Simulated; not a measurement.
# O8S2Ni2, a composed functional: a self-consistent calculation at fixed positions

Program: an electronic-structure code (development build), plane waves with its own PAW datasets. The cell is strained, with displaced atoms. It was generated, and needn't be a real material.

## Input

Lengths are in Å, energies in eV and positions fractional. Keys for the starting density, mixing and convergence are left out.

```yaml
crystal:
  lattice:
    - [2.65441, 3.952573, -0.04]
    - [2.622999, -3.931925, 0.018973]
    - [0.025853, 0.047663, -6.390599]
  atoms:
    - { symbol: O, position: [0.262583, 0.766619, 0.954293] }
    - { symbol: O, position: [0.750679, 0.253095, 0.450922] }
    - { symbol: O, position: [0.737293, 0.239035, 0.042286] }
    - { symbol: O, position: [0.253656, 0.760267, 0.540467] }
    - { symbol: S, position: [0.356176, 0.63902, 0.750981] }
    - { symbol: S, position: [0.640835, 0.361407, 0.25124] }
    - { symbol: Ni, position: [0.999378, 0.998297, 0.002332] }
    - { symbol: Ni, position: [0.002836, 0.994227, 0.502731] }
    - { symbol: O, position: [0.745475, 0.786752, 0.749952] }
    - { symbol: O, position: [0.27919, 0.238014, 0.245793] }
    - { symbol: O, position: [0.775314, 0.743454, 0.253766] }
    - { symbol: O, position: [0.227199, 0.282904, 0.744186] }
kpoints:
  mp_grid: { grid: [4, 4, 3], shift: [0.5, 0.0, 0.0] }
magnetization:
  spin_polarized: false
scf:
  occupations: { method: fermi_dirac }
  lower_state_search: "off"
hamiltonian:
  pseudopotentials: { kind: paw }
  xc:
    exchange: { pbe: { weight: 1.0, kappa: 0.979, mu: 0.1481 } }
    correlation: pbe
basis:
  ecutwfc: 420
```

## Result

- Free energy: -17885.5520 eV per cell, -1490.4627 eV per atom (its zero depends on the PAW datasets)
- Energy extrapolated to zero smearing: -17885.4357 eV per cell
- Valence electrons: 96
- k-points at the start of the run: 24
- Spin: not polarised

Electrons near each atom are the smooth valence density's integral over a sphere (radii in Å: O 0.95, S 1.32, Ni 1.38). The spheres may overlap, only waves up to 11 Å⁻¹ are summed, and the values aren't ionic charges.

| Atom | Electrons |
|---|---|
| O 1 | 5.79 |
| O 2 | 5.78 |
| O 3 | 5.76 |
| O 4 | 5.72 |
| S 5 | 7.95 |
| S 6 | 8.09 |
| Ni 7 | 17.73 |
| Ni 8 | 17.79 |
| O 9 | 5.67 |
| O 10 | 5.76 |
| O 11 | 5.69 |
| O 12 | 5.80 |

Long-wave Fourier components of the smooth valence density, as its integral over the cell times exp(-iG·r), in electrons:

| h k l | d, Å | Re | Im |
|---|---|---|---|
| 0 0 1 | 6.390 | -0.19 | -0.14 |
| 1 0 0 | 4.401 | 25.8 | -0.16 |
| 0 1 0 | 4.370 | 27.5 | 0.70 |
| 1 -1 0 | 3.942 | 27.6 | -0.67 |
| 1 0 1 | 3.650 | 9.22 | 1.05 |
| 0 1 -1 | 3.610 | 10.4 | -0.68 |
| 0 1 1 | 3.604 | -9.10 | -0.37 |
| 1 0 -1 | 3.600 | -10.5 | -0.39 |
| 1 -1 1 | 3.377 | -10.2 | 0.67 |
| 1 -1 -1 | 3.333 | 9.79 | 0.80 |
| 0 0 2 | 3.195 | 20.0 | -0.58 |
| 1 1 0 | 2.639 | 28.5 | 1.89 |
| 1 0 2 | 2.604 | 25.5 | -1.10 |
| 0 1 -2 | 2.581 | 28.2 | 1.61 |

This state isn't known to be the ground state.
